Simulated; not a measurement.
# KAlS2O8H, PBE: a self-consistent calculation at fixed positions

Program: an electronic-structure code (development build), plane waves with its own PAW datasets. The cell is a crystal's, with a point defect. It was generated, and needn't be a real material.

## Input

Lengths are in Å, energies in eV and positions fractional. Keys for the starting density, mixing and convergence are left out.

```yaml
crystal:
  lattice:
    - [4.823858, -0.090613, 0.024627]
    - [-2.490402, 4.305867, 0.073576]
    - [0.041656, 0.167754, 8.547515]
  atoms:
    - { symbol: K, position: [0.995825, 0.985873, 0.986422] }
    - { symbol: Al, position: [0.025182, 0.019918, 0.495595] }
    - { symbol: S, position: [0.342775, 0.689879, 0.228119] }
    - { symbol: S, position: [0.67432, 0.322615, 0.776305] }
    - { symbol: O, position: [0.341464, 0.683976, 0.013171] }
    - { symbol: O, position: [0.666483, 0.352663, 0.975414] }
    - { symbol: O, position: [0.337056, 0.345054, 0.317371] }
    - { symbol: O, position: [0.663257, 0.986901, 0.325874] }
    - { symbol: O, position: [0.001261, 0.648282, 0.317307] }
    - { symbol: O, position: [0.364118, 0.351159, 0.685959] }
    - { symbol: O, position: [0.971966, 0.666162, 0.684933] }
    - { symbol: O, position: [0.651995, 0.006285, 0.680395] }
    - { symbol: H, position: [0.380153, 0.606372, 0.47311] }
kpoints:
  mp_grid: { grid: [4, 4, 2], shift: [0.5, 0.0, 0.0] }
magnetization:
  spin_polarized: false
scf:
  occupations: { method: gaussian, width: 0.1074 }
  lower_state_search: "off"
hamiltonian:
  pseudopotentials: { kind: paw }
  xc: pbe
total_charge: -1
basis:
  ecutwfc: 420
```

## Result

- Free energy: -8417.2385 eV per cell, -647.4799 eV per atom (its zero depends on the PAW datasets)
- Energy extrapolated to zero smearing: -8417.2131 eV per cell
- Valence electrons: 74
- k-points at the start of the run: 16
- Spin: not polarised

Electrons near each atom are the smooth valence density's integral over a sphere (radii in Å: K 1.40, Al 1.40, S 1.32, O 0.95, H 0.66). The spheres may overlap, only waves up to 11 Å⁻¹ are summed, and the values aren't ionic charges.

| Atom | Electrons |
|---|---|
| K 1 | 7.88 |
| Al 2 | 1.68 |
| S 3 | 6.22 |
| S 4 | 6.54 |
| O 5 | 5.50 |
| O 6 | 5.58 |
| O 7 | 5.55 |
| O 8 | 5.61 |
| O 9 | 5.59 |
| O 10 | 5.58 |
| O 11 | 5.63 |
| O 12 | 5.56 |
| H 13 | 0.44 |

Long-wave Fourier components of the smooth valence density, as its integral over the cell times exp(-iG·r), in electrons:

| h k l | d, Å | Re | Im |
|---|---|---|---|
| 0 0 1 | 8.542 | 3.60 | 1.10 |
| 0 0 2 | 4.271 | -9.12 | 2.78 |
| 1 -1 0 | 4.264 | -1.56 | -0.50 |
| 0 1 0 | 4.256 | -2.63 | 2.08 |
| 1 0 0 | 4.129 | -3.61 | 1.05 |
| 0 1 1 | 3.872 | 7.47 | 1.04 |
| 1 -1 -1 | 3.831 | -7.86 | -2.39 |
| 1 -1 1 | 3.800 | 8.00 | -0.80 |
| 1 0 1 | 3.760 | -6.72 | -0.21 |
| 0 1 -1 | 3.750 | -6.22 | 0.21 |
| 1 0 -1 | 3.676 | 8.16 | 0.35 |
| 0 1 2 | 3.077 | 6.58 | 1.09 |
| 1 -1 -2 | 3.033 | 2.06 | 0.20 |
| 1 0 2 | 3.013 | 0.96 | 0.53 |

This state isn't known to be the ground state.
